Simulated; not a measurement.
# S4HgIn2, revPBE0: a self-consistent calculation at fixed positions

Program: an electronic-structure code (development build), plane waves with its own PAW datasets. The cell is a known structure type with other elements put in, at an estimated volume. It was generated, and needn't be a real material.

## Input

Lengths are in Å, energies in eV and positions fractional. Keys for the starting density, mixing and convergence are left out.

```yaml
crystal:
  lattice:
    - [0.0, 5.630959, 0.0]
    - [5.630959, 0.0, 0.0]
    - [2.815479, 2.815479, -5.76382]
  atoms:
    - { symbol: S, position: [0.367, 0.407, 0.726] }
    - { symbol: S, position: [0.593, 0.093, 0.274] }
    - { symbol: S, position: [0.907, 0.867, 0.726] }
    - { symbol: S, position: [0.133, 0.633, 0.274] }
    - { symbol: Hg, position: [0.0, 0.0, 0.0] }
    - { symbol: In, position: [0.75, 0.25, 0.5] }
    - { symbol: In, position: [0.5, 0.5, 0.0] }
kpoints:
  mp_grid: { grid: [2, 2, 2], shift: [0, 0, 0] }
magnetization:
  spin_polarized: false
scf:
  occupations: { method: fermi_dirac }
hamiltonian:
  pseudopotentials: { kind: paw }
  xc: revpbe0
basis:
  ecutwfc: 420
```

## Result

The hybrid ran on the mesh above. Its free energy and density were then corrected to a 4×4×3 mesh, by adding the change that a revPBE run showed between the two meshes.

- Free energy: -28654.8253 eV per cell, -4093.5465 eV per atom (its zero depends on the PAW datasets)
- Valence electrons: 70
- k-points at the start of the run: 4
- Spin: not polarised

Electrons near each atom are the smooth valence density's integral over a sphere (radii in Å: S 1.32, Hg 1.40, In 1.40). The spheres may overlap, only waves up to 11 Å⁻¹ are summed, and the values aren't ionic charges.

| Atom | Electrons |
|---|---|
| S 1 | 5.31 |
| S 2 | 5.31 |
| S 3 | 5.31 |
| S 4 | 5.31 |
| Hg 5 | 18.61 |
| In 6 | 11.43 |
| In 7 | 11.38 |

Long-wave Fourier components of the smooth valence density, as the integral over the cell of the density times exp(-iG·r), in electrons:

| h k l | d, Å | Re | Im |
|---|---|---|---|
| 0 0 1 | 5.764 | 14.3 | 0.00 |
| 0 1 0 | 5.060 | 6.35 | -8.50 |
| 0 1 1 | 5.060 | 6.35 | 8.50 |
| 1 0 0 | 5.060 | 6.35 | 8.50 |
| 1 0 1 | 5.060 | 6.35 | -8.50 |
| 1 1 1 | 3.982 | 14.7 | 0.00 |
| 1 -1 0 | 3.982 | 14.7 | 0.00 |
| 1 1 0 | 3.276 | 29.6 | 11.9 |
| 1 1 2 | 3.276 | 29.6 | -11.9 |
| 1 -1 1 | 3.276 | 29.6 | 11.9 |
| 1 -1 -1 | 3.276 | 29.6 | -11.9 |
| 0 1 -1 | 3.174 | 5.24 | 8.49 |
| 1 0 2 | 3.174 | 5.24 | 8.49 |
| 0 1 2 | 3.174 | 5.24 | -8.49 |

This state isn't known to be the ground state.
